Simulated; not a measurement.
# YIn6Nb6, r2SCAN: a self-consistent calculation at fixed positions

Program: an electronic-structure code (development build), plane waves with its own PAW datasets. The cell is a known structure type with other elements put in, at an estimated volume. It was generated, and needn't be a real material.

## Input

Lengths are in Å, energies in eV and positions fractional. Keys for the starting density, mixing and convergence are left out.

```yaml
crystal:
  lattice:
    - [5.837924, 0.0, 0.0]
    - [-2.918962, 5.055794, 0.0]
    - [0.0, 0.0, 9.65936]
  atoms:
    - { symbol: "Y", position: [0.0, 0.0, 0.0] }
    - { symbol: In, position: [0.3333, 0.6667, 0.5] }
    - { symbol: In, position: [0.6666, 0.3333, 0.5] }
    - { symbol: In, position: [0.3333, 0.6667, 0.0] }
    - { symbol: In, position: [0.6666, 0.3333, 0.0] }
    - { symbol: In, position: [0.0, 0.0, 0.33003] }
    - { symbol: In, position: [0.0, 0.0, 0.66997] }
    - { symbol: Nb, position: [0.0, 0.5, 0.24932] }
    - { symbol: Nb, position: [0.5, 0.0, 0.24932] }
    - { symbol: Nb, position: [0.5, 0.5, 0.24932] }
    - { symbol: Nb, position: [0.5, 0.0, 0.75068] }
    - { symbol: Nb, position: [0.0, 0.5, 0.75068] }
    - { symbol: Nb, position: [0.5, 0.5, 0.75068] }
kpoints:
  mp_grid: { grid: [4, 4, 2], shift: [0.0, 0.0, 0.5] }
magnetization:
  spin_polarized: false
scf:
  occupations: { method: fermi_dirac }
  lower_state_search: "off"
hamiltonian:
  pseudopotentials: { kind: paw }
  xc: r2scan
basis:
  ecutwfc: 500
```

## Result

- Free energy: -64913.4487 eV per cell, -4993.3422 eV per atom (its zero depends on the PAW datasets)
- Energy extrapolated to zero smearing: -64913.2378 eV per cell
- Valence electrons: 167
- k-points at the start of the run: 7
- Spin: not polarised

Electrons near each atom are the smooth valence density's integral over a sphere (radii in Å: Y 1.40, In 1.40, Nb 1.40). The spheres may overlap, only waves up to 11 Å⁻¹ are summed, and the values aren't ionic charges.

| Atom | Electrons |
|---|---|
| Y 1 | 8.73 |
| In 2 | 11.62 |
| In 3 | 11.62 |
| In 4 | 11.70 |
| In 5 | 11.70 |
| In 6 | 11.56 |
| In 7 | 11.56 |
| Nb 8 | 11.29 |
| Nb 9 | 11.29 |
| Nb 10 | 11.29 |
| Nb 11 | 11.29 |
| Nb 12 | 11.29 |
| Nb 13 | 11.29 |

Long-wave Fourier components of the smooth valence density, as its integral over the cell times exp(-iG·r), in electrons:

| h k l | d, Å | Re | Im |
|---|---|---|---|
| 0 0 1 | 9.659 | -1.37 | 0.00 |
| 0 1 0 | 5.056 | -12.2 | 0.00 |
| 1 0 0 | 5.056 | -12.2 | -0.01 |
| 1 -1 0 | 5.056 | -12.2 | -0.01 |
| 0 0 2 | 4.830 | -21.6 | 0.00 |
| 0 1 1 | 4.479 | -2.15 | 0.00 |
| 0 1 -1 | 4.479 | -2.15 | 0.00 |
| 1 0 1 | 4.479 | -2.15 | 0.00 |
| 1 0 -1 | 4.479 | -2.15 | 0.00 |
| 1 -1 1 | 4.479 | -2.15 | 0.00 |
| 1 -1 -1 | 4.479 | -2.15 | 0.00 |
| 0 1 2 | 3.492 | -4.48 | 0.00 |
| 0 1 -2 | 3.492 | -4.48 | 0.00 |
| 1 0 2 | 3.492 | -4.49 | -0.01 |

This state isn't known to be the ground state.
